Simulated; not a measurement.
# Ag3ScB, PBE: a self-consistent calculation at fixed positions

Program: an electronic-structure code (development build), plane waves with its own PAW datasets. The cell is a known structure type with other elements put in, then strained and with its atoms displaced. It was generated, and needn't be a real material.

## Input

Lengths are in Å, energies in eV and positions fractional. Keys for the starting density, mixing and convergence are left out.

```yaml
crystal:
  lattice:
    - [4.33726, 0.033951, -0.021741]
    - [0.033951, 4.34935, -0.003857]
    - [-0.021741, -0.003857, 4.465972]
  atoms:
    - { symbol: Ag, position: [0.983712, 0.468552, 0.497907] }
    - { symbol: Ag, position: [0.517004, 0.061819, 0.50023] }
    - { symbol: Ag, position: [0.542623, 0.506297, 0.995023] }
    - { symbol: Sc, position: [0.016093, 0.038536, 0.989075] }
    - { symbol: B, position: [0.522203, 0.495432, 0.502552] }
kpoints:
  mp_grid: { grid: [4, 4, 4], shift: [0.5, 0.5, 0.5] }
magnetization:
  spin_polarized: false
scf:
  occupations: { method: fermi_dirac }
  lower_state_search: "off"
hamiltonian:
  pseudopotentials: { kind: paw }
  xc: pbe
basis:
  ecutwfc: 420
```

## Result

- Free energy: -25061.5098 eV per cell, -5012.3020 eV per atom (its zero depends on the PAW datasets)
- Energy extrapolated to zero smearing: -25061.4710 eV per cell
- Valence electrons: 71
- k-points at the start of the run: 32
- Spin: not polarised

Electrons near each atom are the smooth valence density's integral over a sphere (radii in Å: Ag 1.40, Sc 1.40, B 1.15). The spheres may overlap, only waves up to 11 Å⁻¹ are summed, and the values aren't ionic charges.

| Atom | Electrons |
|---|---|
| Ag 1 | 18.38 |
| Ag 2 | 18.43 |
| Ag 3 | 18.26 |
| Sc 4 | 9.34 |
| B 5 | 3.21 |

Long-wave Fourier components of the smooth valence density, as its integral over the cell times exp(-iG·r), in electrons:

| h k l | d, Å | Re | Im |
|---|---|---|---|
| 0 0 1 | 4.466 | -9.57 | 0.91 |
| 0 1 0 | 4.349 | -10.6 | -10.3 |
| 1 0 0 | 4.337 | -8.93 | 6.79 |
| 1 0 -1 | 3.127 | -4.63 | 0.05 |
| 0 1 -1 | 3.118 | -4.62 | 6.27 |
| 0 1 1 | 3.113 | -4.49 | 6.64 |
| 1 0 1 | 3.096 | -4.73 | -0.27 |
| 1 1 0 | 3.095 | -3.91 | -3.93 |
| 1 -1 0 | 3.047 | -4.89 | -4.54 |
| 1 1 -1 | 2.554 | 34.5 | -7.83 |
| 1 1 1 | 2.534 | 34.6 | -6.15 |
| 1 -1 -1 | 2.524 | 36.1 | -0.35 |
| 1 -1 1 | 2.510 | 36.0 | 1.32 |
| 0 0 2 | 2.233 | 33.9 | 1.44 |

This state isn't known to be the ground state.
